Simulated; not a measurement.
# Au3Y3Ge2Ni, a composed functional: a self-consistent calculation at fixed positions

Program: an electronic-structure code (development build), plane waves with its own PAW datasets. The cell is a known structure type with other elements put in, then strained and with its atoms displaced. It was generated, and needn't be a real material.

## Input

Lengths are in Å, energies in eV and positions fractional. Keys for the starting density, mixing and convergence are left out.

```yaml
crystal:
  lattice:
    - [3.618756, 6.269029, 0.010634]
    - [-3.598143, 6.257128, 0.051598]
    - [-0.024505, 0.021494, 4.352128]
  atoms:
    - { symbol: Au, position: [0.213931, 0.77715, 0.474557] }
    - { symbol: Au, position: [0.750709, 0.010591, 0.535704] }
    - { symbol: Au, position: [0.002364, 0.23969, 0.469568] }
    - { symbol: "Y", position: [0.588134, 0.426381, 0.937452] }
    - { symbol: "Y", position: [0.397772, 0.014567, 0.021583] }
    - { symbol: "Y", position: [0.978498, 0.594422, 0.065198] }
    - { symbol: Ge, position: [0.303462, 0.341781, 0.498783] }
    - { symbol: Ge, position: [0.656768, 0.671943, 0.476414] }
    - { symbol: Ni, position: [0.989008, 0.011201, 0.025838] }
kpoints:
  mp_grid: { grid: [3, 3, 4], shift: [0.0, 0.0, 0.5] }
magnetization:
  spin_polarized: false
scf:
  occupations: { method: fermi_dirac }
  lower_state_search: "off"
hamiltonian:
  pseudopotentials: { kind: paw }
  xc:
    exchange: { pbe: { weight: 1.0, kappa: 1.046, mu: 0.1961 } }
    correlation: lda
basis:
  ecutwfc: 420
```

## Result

- Free energy: -65783.1118 eV per cell, -7309.2346 eV per atom (its zero depends on the PAW datasets)
- Energy extrapolated to zero smearing: -65783.0290 eV per cell
- Valence electrons: 136
- k-points at the start of the run: 18
- Spin: not polarised

Electrons near each atom are the smooth valence density's integral over a sphere (radii in Å: Au 1.40, Y 1.40, Ge 1.40, Ni 1.38). The spheres may overlap, only waves up to 11 Å⁻¹ are summed, and the values aren't ionic charges.

| Atom | Electrons |
|---|---|
| Au 1 | 17.84 |
| Au 2 | 17.82 |
| Au 3 | 17.92 |
| Y 4 | 8.81 |
| Y 5 | 8.81 |
| Y 6 | 8.86 |
| Ge 7 | 13.06 |
| Ge 8 | 13.08 |
| Ni 9 | 17.54 |

Long-wave Fourier components of the smooth valence density, as its integral over the cell times exp(-iG·r), in electrons:

| h k l | d, Å | Re | Im |
|---|---|---|---|
| 1 1 0 | 6.263 | 15.2 | -1.75 |
| 1 0 0 | 6.262 | 20.4 | 0.49 |
| 0 1 0 | 6.244 | 18.2 | -1.76 |
| 0 0 1 | 4.352 | -30.8 | -7.36 |
| 2 1 0 | 3.619 | 17.7 | -8.46 |
| 1 2 0 | 3.609 | 17.8 | 14.5 |
| 1 -1 0 | 3.608 | 17.5 | 13.6 |
| 0 1 1 | 3.595 | 8.70 | -0.43 |
| 1 1 1 | 3.591 | 0.63 | 0.75 |
| 1 0 -1 | 3.582 | 8.64 | 10.8 |
| 1 0 1 | 3.566 | -1.68 | -6.00 |
| 1 1 -1 | 3.557 | 12.4 | -2.82 |
| 0 1 -1 | 3.546 | 2.10 | -0.36 |
| 2 2 0 | 3.131 | 4.96 | 0.04 |

This state isn't known to be the ground state.
